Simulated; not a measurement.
# Cd2S8Lu4, a composed functional: a self-consistent calculation at fixed positions

Program: an electronic-structure code (development build), plane waves with its own PAW datasets. The cell is a known structure type with other elements put in, at an estimated volume. It was generated, and needn't be a real material.

## Input

Lengths are in Å, energies in eV and positions fractional. Keys for the starting density, mixing and convergence are left out.

```yaml
crystal:
  lattice:
    - [0.0, 5.557479, 5.557479]
    - [5.557479, 0.0, 5.557479]
    - [5.557479, 5.557479, 0.0]
  atoms:
    - { symbol: Cd, position: [0.0, 0.0, 0.0] }
    - { symbol: Cd, position: [0.25, 0.25, 0.25] }
    - { symbol: S, position: [0.376, 0.376, 0.376] }
    - { symbol: S, position: [0.378, 0.874, 0.874] }
    - { symbol: S, position: [0.376, 0.376, 0.872] }
    - { symbol: S, position: [0.874, 0.378, 0.874] }
    - { symbol: S, position: [0.872, 0.376, 0.376] }
    - { symbol: S, position: [0.874, 0.874, 0.874] }
    - { symbol: S, position: [0.376, 0.872, 0.376] }
    - { symbol: S, position: [0.874, 0.874, 0.378] }
    - { symbol: Lu, position: [0.625, 0.625, 0.625] }
    - { symbol: Lu, position: [0.125, 0.625, 0.625] }
    - { symbol: Lu, position: [0.625, 0.625, 0.125] }
    - { symbol: Lu, position: [0.625, 0.125, 0.625] }
kpoints:
  mp_grid: { grid: [3, 3, 3], shift: [0.0, 0.0, 0.0] }
magnetization:
  spin_polarized: false
scf:
  occupations: { method: fermi_dirac }
  lower_state_search: "off"
hamiltonian:
  pseudopotentials: { kind: paw }
  xc:
    exchange: { pbe: { weight: 1.0, kappa: 0.805, mu: 0.1738 } }
    correlation: pbesol
basis:
  ecutwfc: 420
```

## Result

- Free energy: -82373.2190 eV per cell, -5883.8014 eV per atom (its zero depends on the PAW datasets)
- Energy extrapolated to zero smearing: -82373.2183 eV per cell
- Valence electrons: 188
- k-points at the start of the run: 4
- Spin: not polarised

Electrons near each atom are the smooth valence density's integral over a sphere (radii in Å: Cd 1.40, S 1.32, Lu 1.40). The spheres may overlap, only waves up to 11 Å⁻¹ are summed, and the values aren't ionic charges.

| Atom | Electrons |
|---|---|
| Cd 1 | 18.89 |
| Cd 2 | 18.89 |
| S 3 | 5.40 |
| S 4 | 5.40 |
| S 5 | 5.40 |
| S 6 | 5.40 |
| S 7 | 5.40 |
| S 8 | 5.40 |
| S 9 | 5.40 |
| S 10 | 5.40 |
| Lu 11 | 22.75 |
| Lu 12 | 22.75 |
| Lu 13 | 22.75 |
| Lu 14 | 22.75 |

Long-wave Fourier components of the smooth valence density, as its integral over the cell times exp(-iG·r), in electrons:

| h k l | d, Å | Re | Im |
|---|---|---|---|
| 0 0 1 | 6.417 | -14.0 | 14.0 |
| 0 1 0 | 6.417 | -14.0 | 14.0 |
| 1 0 0 | 6.417 | -14.0 | 14.0 |
| 1 1 1 | 6.417 | -14.0 | -14.0 |
| 0 1 -1 | 3.930 | 30.9 | 0.00 |
| 1 0 -1 | 3.930 | 30.9 | 0.00 |
| 1 1 2 | 3.930 | 30.9 | 0.00 |
| 1 2 1 | 3.930 | 30.9 | 0.00 |
| 1 -1 0 | 3.930 | 30.9 | 0.00 |
| 2 1 1 | 3.930 | 30.9 | 0.00 |
| 0 1 2 | 3.351 | 40.0 | 40.0 |
| 0 2 1 | 3.351 | 40.0 | 40.0 |
| 1 0 2 | 3.351 | 40.0 | 40.0 |
| 1 1 -1 | 3.351 | 40.0 | -40.0 |

This state isn't known to be the ground state.
